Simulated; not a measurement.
# Ti2Tb2In2, r2SCAN +U: a self-consistent calculation at fixed positions

Program: an electronic-structure code (development build), plane waves with its own PAW datasets. The cell is a known structure type with other elements put in, at an estimated volume. It was generated, and needn't be a real material.

## Input

Lengths are in Å, energies in eV and positions fractional. Keys for the starting density, mixing and convergence are left out.

```yaml
crystal:
  lattice:
    - [4.29085794, 0.0, 0.0]
    - [0.0, 4.29085794, 0.0]
    - [0.0, 0.0, 8.10236166]
  atoms:
    - { symbol: Ti, position: [0.75, 0.25, 0.0], spin: 1.0 }
    - { symbol: Ti, position: [0.25, 0.75, 0.0], spin: 1.0 }
    - { symbol: Tb, position: [0.25, 0.25, 0.651], spin: 6.0 }
    - { symbol: Tb, position: [0.75, 0.75, 0.349], spin: 6.0 }
    - { symbol: In, position: [0.25, 0.25, 0.244] }
    - { symbol: In, position: [0.75, 0.75, 0.756] }
kpoints:
  mp_grid: { grid: [4, 4, 3], shift: [0.5, 0.5, 0.0] }
magnetization:
  spin_polarized: true
scf:
  occupations: { method: fermi_dirac }
hamiltonian:
  pseudopotentials: { kind: paw }
  xc: r2scan
  hubbard:
    projectors: all-electron-ortho-atomic
    sites:
      - { species: Tb, l: f, u_eff: 6.59 }
      - { species: Ti, l: d, u_eff: 3.35 }
basis:
  ecutwfc: 500
```

## Result

- Free energy: -36143.1207 eV per cell, -6023.8534 eV per atom (its zero depends on the PAW datasets)
- Energy extrapolated to zero smearing: -36143.0658 eV per cell
- Valence electrons: 88
- k-points at the start of the run: 24 (the crystal's symmetry wasn't imposed)
- Spin: collinear
- Total spin moment of the cell: about 16.6 μB

Electrons near each atom are the smooth valence density's integral over a sphere (radii in Å: Ti 1.40, Tb 1.40, In 1.40). The spheres may overlap, only waves up to 11 Å⁻¹ are summed, and the values aren't ionic charges. The spin moments are the program's own, from other spheres that don't overlap.

| Atom | Electrons | Spin moment, μB |
|---|---|---|
| Ti 1 | 10.70 | 1.69 |
| Ti 2 | 10.66 | 1.47 |
| Tb 3 | 16.62 | 6.22 |
| Tb 4 | 16.62 | 6.22 |
| In 5 | 11.76 | -0.15 |
| In 6 | 11.76 | -0.15 |

Long-wave Fourier components of the smooth valence density, as its integral over the cell times exp(-iG·r), in electrons:

| h k l | d, Å | Re | Im |
|---|---|---|---|
| 0 0 1 | 8.102 | 2.66 | 0.00 |
| 0 1 0 | 4.291 | 0.00 | -0.04 |
| 1 0 0 | 4.291 | 0.00 | 0.04 |
| 0 0 2 | 4.051 | -10.3 | 0.00 |
| 0 1 1 | 3.792 | 3.52 | -0.04 |
| 0 1 -1 | 3.792 | -3.52 | -0.04 |
| 1 0 1 | 3.792 | 3.52 | 0.04 |
| 1 0 -1 | 3.792 | -3.52 | 0.04 |
| 1 1 0 | 3.034 | -23.7 | 0.00 |
| 1 -1 0 | 3.034 | 23.7 | 0.00 |
| 0 1 2 | 2.946 | -22.5 | -0.02 |
| 0 1 -2 | 2.946 | 22.5 | -0.02 |
| 1 0 2 | 2.946 | -22.5 | 0.02 |
| 1 0 -2 | 2.946 | 22.5 | 0.02 |

This state isn't known to be the ground state. An open f shell has many self-consistent states, and a run often ends in a higher one.
